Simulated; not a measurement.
# Mo6S8Sn, PBE: a self-consistent calculation at fixed positions

Program: an electronic-structure code (development build), plane waves with its own PAW datasets. The cell matches entry 1529546 of the Crystallography Open Database, at 1.016 times its volume per atom.

## Input

Lengths are in Å, energies in eV and positions fractional. Keys for the starting density, mixing and convergence are left out.

```yaml
crystal:
  lattice:
    - [6.550236, 0.0, 0.0]
    - [0.045726, 6.550075, 0.0]
    - [0.045726, 0.045414, 6.549914]
  atoms:
    - { symbol: Mo, position: [0.2248, 0.5605, 0.4152] }
    - { symbol: Mo, position: [0.4152, 0.2248, 0.5605] }
    - { symbol: Mo, position: [0.5605, 0.4152, 0.2248] }
    - { symbol: Mo, position: [0.7752, 0.4395, 0.5848] }
    - { symbol: Mo, position: [0.5848, 0.7752, 0.4395] }
    - { symbol: Mo, position: [0.4395, 0.5848, 0.7752] }
    - { symbol: S, position: [0.7429, 0.1299, 0.3795] }
    - { symbol: S, position: [0.3795, 0.7429, 0.1299] }
    - { symbol: S, position: [0.1299, 0.3795, 0.7429] }
    - { symbol: S, position: [0.2571, 0.8701, 0.6205] }
    - { symbol: S, position: [0.6205, 0.2571, 0.8701] }
    - { symbol: S, position: [0.8701, 0.6205, 0.2571] }
    - { symbol: Sn, position: [0.0, 0.0, 0.0] }
    - { symbol: S, position: [0.2424, 0.2424, 0.2424] }
    - { symbol: S, position: [0.7576, 0.7576, 0.7576] }
kpoints:
  mp_grid: { grid: [3, 3, 3], shift: [0.0, 0.0, 0.0] }
magnetization:
  spin_polarized: false
scf:
  occupations: { method: fermi_dirac }
  lower_state_search: "off"
hamiltonian:
  pseudopotentials: { kind: paw }
  xc: pbe
basis:
  ecutwfc: 420
```

## Result

- Free energy: -42986.9537 eV per cell, -2865.7969 eV per atom (its zero depends on the PAW datasets)
- Energy extrapolated to zero smearing: -42986.8102 eV per cell
- Valence electrons: 146
- k-points at the start of the run: 6
- Spin: not polarised

Electrons near each atom are the smooth valence density's integral over a sphere (radii in Å: Mo 1.40, S 1.32, Sn 1.40). The spheres may overlap, only waves up to 11 Å⁻¹ are summed, and the values aren't ionic charges.

| Atom | Electrons |
|---|---|
| Mo 1 | 12.95 |
| Mo 2 | 12.95 |
| Mo 3 | 12.95 |
| Mo 4 | 12.95 |
| Mo 5 | 12.95 |
| Mo 6 | 12.95 |
| S 7 | 5.51 |
| S 8 | 5.51 |
| S 9 | 5.51 |
| S 10 | 5.51 |
| S 11 | 5.51 |
| S 12 | 5.51 |
| Sn 13 | 11.95 |
| S 14 | 5.59 |
| S 15 | 5.59 |

Long-wave Fourier components of the smooth valence density, as its integral over the cell times exp(-iG·r), in electrons:

| h k l | d, Å | Re | Im |
|---|---|---|---|
| 0 0 1 | 6.550 | -28.0 | 0.00 |
| 0 1 0 | 6.550 | -28.0 | 0.00 |
| 1 0 0 | 6.550 | -28.0 | 0.00 |
| 1 0 1 | 4.648 | 18.0 | 0.00 |
| 0 1 1 | 4.648 | 18.0 | 0.00 |
| 1 1 0 | 4.648 | 18.0 | 0.00 |
| 0 1 -1 | 4.615 | 17.3 | 0.00 |
| 1 0 -1 | 4.615 | 17.3 | 0.00 |
| 1 -1 0 | 4.615 | 17.3 | 0.00 |
| 1 1 1 | 3.808 | 25.2 | 0.00 |
| 1 1 -1 | 3.773 | 14.0 | 0.00 |
| 1 -1 1 | 3.773 | 14.0 | 0.00 |
| 1 -1 -1 | 3.773 | 14.0 | 0.00 |
| 0 0 2 | 3.275 | 1.05 | 0.00 |

This state isn't known to be the ground state.
